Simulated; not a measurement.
# Mg2Cu4Sn2S8, a composed functional: a self-consistent calculation at fixed positions

Program: an electronic-structure code (development build), plane waves with its own PAW datasets. The cell is a known structure type with other elements put in, at an estimated volume. It was generated, and needn't be a real material.

## Input

Lengths are in Å, energies in eV and positions fractional. Keys for the starting density, mixing and convergence are left out.

```yaml
crystal:
  lattice:
    - [7.709835, 0.0, 0.0]
    - [0.0, 6.576273, 0.0]
    - [0.0, 0.0, 6.283546]
  atoms:
    - { symbol: Mg, position: [0.0, 0.6609, 0.4996] }
    - { symbol: Mg, position: [0.5, 0.3391, 0.9996] }
    - { symbol: Cu, position: [0.25186, 0.17587, 0.49469] }
    - { symbol: Cu, position: [0.24814, 0.82413, 0.99469] }
    - { symbol: Cu, position: [0.74814, 0.17587, 0.49469] }
    - { symbol: Cu, position: [0.75186, 0.82413, 0.99469] }
    - { symbol: Sn, position: [0.0, 0.32461, 0.0008] }
    - { symbol: Sn, position: [0.5, 0.67539, 0.5008] }
    - { symbol: S, position: [0.2345, 0.1606, 0.1266] }
    - { symbol: S, position: [0.2655, 0.8394, 0.6266] }
    - { symbol: S, position: [0.7655, 0.1606, 0.1266] }
    - { symbol: S, position: [0.7345, 0.8394, 0.6266] }
    - { symbol: S, position: [0.0, 0.3117, 0.6455] }
    - { symbol: S, position: [0.5, 0.6883, 0.1455] }
    - { symbol: S, position: [0.0, 0.6487, 0.1116] }
    - { symbol: S, position: [0.5, 0.3513, 0.6116] }
kpoints:
  mp_grid: { grid: [3, 3, 3], shift: [0.0, 0.5, 0.0] }
magnetization:
  spin_polarized: false
scf:
  occupations: { method: cold, width: 0.2784 }
  lower_state_search: "off"
hamiltonian:
  pseudopotentials: { kind: paw }
  xc: { exchange: r2scan, correlation: pbe }
basis:
  ecutwfc: 500
```

## Result

- Free energy: -49709.6738 eV per cell, -3106.8546 eV per atom (its zero depends on the PAW datasets)
- Energy extrapolated to zero smearing: -49709.6738 eV per cell
- Valence electrons: 172
- k-points at the start of the run: 8
- Spin: not polarised

Electrons near each atom are the smooth valence density's integral over a sphere (radii in Å: Mg 1.40, Cu 1.40, Sn 1.40, S 1.32). The spheres may overlap, only waves up to 11 Å⁻¹ are summed, and the values aren't ionic charges.

| Atom | Electrons |
|---|---|
| Mg 1 | 9.01 |
| Mg 2 | 9.01 |
| Cu 3 | 18.66 |
| Cu 4 | 18.66 |
| Cu 5 | 18.66 |
| Cu 6 | 18.66 |
| Sn 7 | 12.83 |
| Sn 8 | 12.83 |
| S 9 | 5.61 |
| S 10 | 5.61 |
| S 11 | 5.61 |
| S 12 | 5.61 |
| S 13 | 5.64 |
| S 14 | 5.64 |
| S 15 | 5.63 |
| S 16 | 5.63 |

Long-wave Fourier components of the smooth valence density, as its integral over the cell times exp(-iG·r), in electrons:

| h k l | d, Å | Re | Im |
|---|---|---|---|
| 0 1 0 | 6.576 | 12.5 | 0.00 |
| 1 1 0 | 5.003 | 0.00 | -7.26 |
| 1 -1 0 | 5.003 | 0.00 | 7.26 |
| 1 0 1 | 4.871 | 8.41 | -0.06 |
| 1 0 -1 | 4.871 | 8.41 | 0.06 |
| 0 1 1 | 4.543 | -1.65 | 27.0 |
| 0 1 -1 | 4.543 | 1.65 | 27.0 |
| 1 1 1 | 3.914 | -1.29 | 0.11 |
| 1 1 -1 | 3.914 | -1.29 | -0.11 |
| 1 -1 1 | 3.914 | -1.29 | 0.11 |
| 1 -1 -1 | 3.914 | -1.29 | -0.11 |
| 2 0 0 | 3.855 | -29.1 | 0.00 |
| 2 1 0 | 3.326 | -55.8 | 0.00 |
| 2 -1 0 | 3.326 | -55.8 | 0.00 |

This state isn't known to be the ground state.
